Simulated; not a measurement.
# NEr3In, PBE: a self-consistent calculation at fixed positions

Program: an electronic-structure code (development build), plane waves with its own PAW datasets. The cell is a slab in vacuum. It was generated, and needn't be a real material.

## Input

Lengths are in Å, energies in eV and positions fractional. Keys for the starting density, mixing and convergence are left out.

```yaml
crystal:
  lattice:
    - [4.746544, 0.0, 0.0]
    - [-0.001579, -4.744162, 0.0]
    - [0.0, 0.0, 13.576853]
  atoms:
    - { symbol: "N", position: [0.465257, 0.489832, 0.284412] }
    - { symbol: Er, position: [0.551949, 0.526241, 0.080286] }
    - { symbol: Er, position: [0.516278, 0.968416, 0.27476] }
    - { symbol: Er, position: [0.057219, 0.538842, 0.279104] }
    - { symbol: In, position: [0.952783, 0.97288, 0.075088] }
kpoints:
  mp_grid: { grid: [4, 4, 1], shift: [0.5, 0.5, 0.0] }
magnetization:
  spin_polarized: false
scf:
  occupations: { method: fermi_dirac }
  lower_state_search: "off"
hamiltonian:
  pseudopotentials: { kind: paw }
  xc: pbe
basis:
  ecutwfc: 420
```

## Result

- Free energy: -42240.5832 eV per cell, -8448.1166 eV per atom (its zero depends on the PAW datasets)
- Energy extrapolated to zero smearing: -42239.7745 eV per cell
- Valence electrons: 84
- k-points at the start of the run: 8
- Spin: not polarised

Electrons near each atom are the smooth valence density's integral over a sphere (radii in Å: N 1.02, Er 1.40, In 1.40). The spheres may overlap, only waves up to 11 Å⁻¹ are summed, and the values aren't ionic charges.

| Atom | Electrons |
|---|---|
| N 1 | 4.86 |
| Er 2 | 19.96 |
| Er 3 | 20.08 |
| Er 4 | 20.36 |
| In 5 | 11.47 |

Long-wave Fourier components of the smooth valence density, as its integral over the cell times exp(-iG·r), in electrons:

| h k l | d, Å | Re | Im |
|---|---|---|---|
| 0 0 1 | 13.577 | 21.7 | -63.2 |
| 0 0 2 | 6.788 | -24.6 | -11.1 |
| 1 0 0 | 4.747 | -12.7 | 3.25 |
| 0 1 0 | 4.744 | -12.0 | 12.4 |
| 0 0 3 | 4.526 | 22.4 | 7.08 |
| 1 0 1 | 4.481 | -6.65 | 17.8 |
| 1 0 -1 | 4.481 | -4.18 | -0.47 |
| 0 1 1 | 4.479 | 4.59 | 10.9 |
| 0 1 -1 | 4.479 | -14.7 | -5.26 |
| 1 0 2 | 3.890 | 10.4 | 14.2 |
| 1 0 -2 | 3.890 | -7.09 | 4.06 |
| 0 1 2 | 3.889 | 1.21 | -0.27 |
| 0 1 -2 | 3.889 | -1.41 | -8.46 |
| 0 0 4 | 3.394 | 17.6 | -44.8 |

This state isn't known to be the ground state.
